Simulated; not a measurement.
# Ir2Ti2O8, a composed functional: a self-consistent calculation at fixed positions

Program: an electronic-structure code (development build), plane waves with its own PAW datasets. The cell is a known structure type with other elements put in, at an estimated volume. It was generated, and needn't be a real material.

## Input

Lengths are in Å, energies in eV and positions fractional. Keys for the starting density, mixing and convergence are left out.

```yaml
crystal:
  lattice:
    - [4.77354636, 0.0, 0.0]
    - [0.0, 5.74835559, 0.0]
    - [-0.01482281, 0.0, 4.99461757]
  atoms:
    - { symbol: Ir, position: [0.0, 0.1808, 0.25] }
    - { symbol: Ir, position: [0.0, 0.8192, 0.75] }
    - { symbol: Ti, position: [0.5, 0.3215, 0.75] }
    - { symbol: Ti, position: [0.5, 0.6785, 0.25] }
    - { symbol: O, position: [0.2158, 0.1068, 0.5833] }
    - { symbol: O, position: [0.7842, 0.1068, 0.9167] }
    - { symbol: O, position: [0.7842, 0.8932, 0.4167] }
    - { symbol: O, position: [0.2158, 0.8932, 0.0833] }
    - { symbol: O, position: [0.2623, 0.385, 0.0912] }
    - { symbol: O, position: [0.7377, 0.385, 0.4088] }
    - { symbol: O, position: [0.7377, 0.615, 0.9088] }
    - { symbol: O, position: [0.2623, 0.615, 0.5912] }
kpoints:
  mp_grid: { grid: [4, 3, 4], shift: [0.5, 0.5, 0.5] }
magnetization:
  spin_polarized: false
scf:
  occupations: { method: fermi_dirac }
  lower_state_search: "off"
hamiltonian:
  pseudopotentials: { kind: paw }
  xc:
    exchange: { pbe: { weight: 1.0, kappa: 1.013, mu: 0.1672 } }
    correlation: pbe
basis:
  ecutwfc: 420
```

## Result

- Free energy: -33194.2221 eV per cell, -2766.1852 eV per atom (its zero depends on the PAW datasets)
- Energy extrapolated to zero smearing: -33194.0927 eV per cell
- Valence electrons: 106
- k-points at the start of the run: 16
- Spin: not polarised

Electrons near each atom are the smooth valence density's integral over a sphere (radii in Å: Ir 1.40, Ti 1.40, O 0.95). The spheres may overlap, only waves up to 11 Å⁻¹ are summed, and the values aren't ionic charges.

| Atom | Electrons |
|---|---|
| Ir 1 | 16.50 |
| Ir 2 | 16.50 |
| Ti 3 | 11.12 |
| Ti 4 | 11.12 |
| O 5 | 5.67 |
| O 6 | 5.67 |
| O 7 | 5.67 |
| O 8 | 5.67 |
| O 9 | 5.70 |
| O 10 | 5.70 |
| O 11 | 5.70 |
| O 12 | 5.70 |

Long-wave Fourier components of the smooth valence density, as its integral over the cell times exp(-iG·r), in electrons:

| h k l | d, Å | Re | Im |
|---|---|---|---|
| 0 1 0 | 5.748 | 3.98 | 0.00 |
| 1 0 0 | 4.774 | 10.8 | 0.00 |
| 0 1 1 | 3.770 | -7.12 | 0.00 |
| 0 1 -1 | 3.770 | 7.12 | 0.00 |
| 1 1 0 | 3.672 | 21.1 | 0.00 |
| 1 -1 0 | 3.672 | 21.1 | 0.00 |
| 1 1 -1 | 2.962 | 27.9 | 0.00 |
| 1 -1 -1 | 2.962 | -27.9 | 0.00 |
| 1 1 1 | 2.955 | -28.9 | 0.00 |
| 1 -1 1 | 2.955 | 28.9 | 0.00 |
| 0 2 0 | 2.874 | -14.6 | 0.00 |
| 0 0 2 | 2.497 | -14.2 | 0.00 |
| 0 2 1 | 2.491 | -6.01 | 0.00 |
| 0 2 -1 | 2.491 | 6.01 | 0.00 |

This state isn't known to be the ground state.
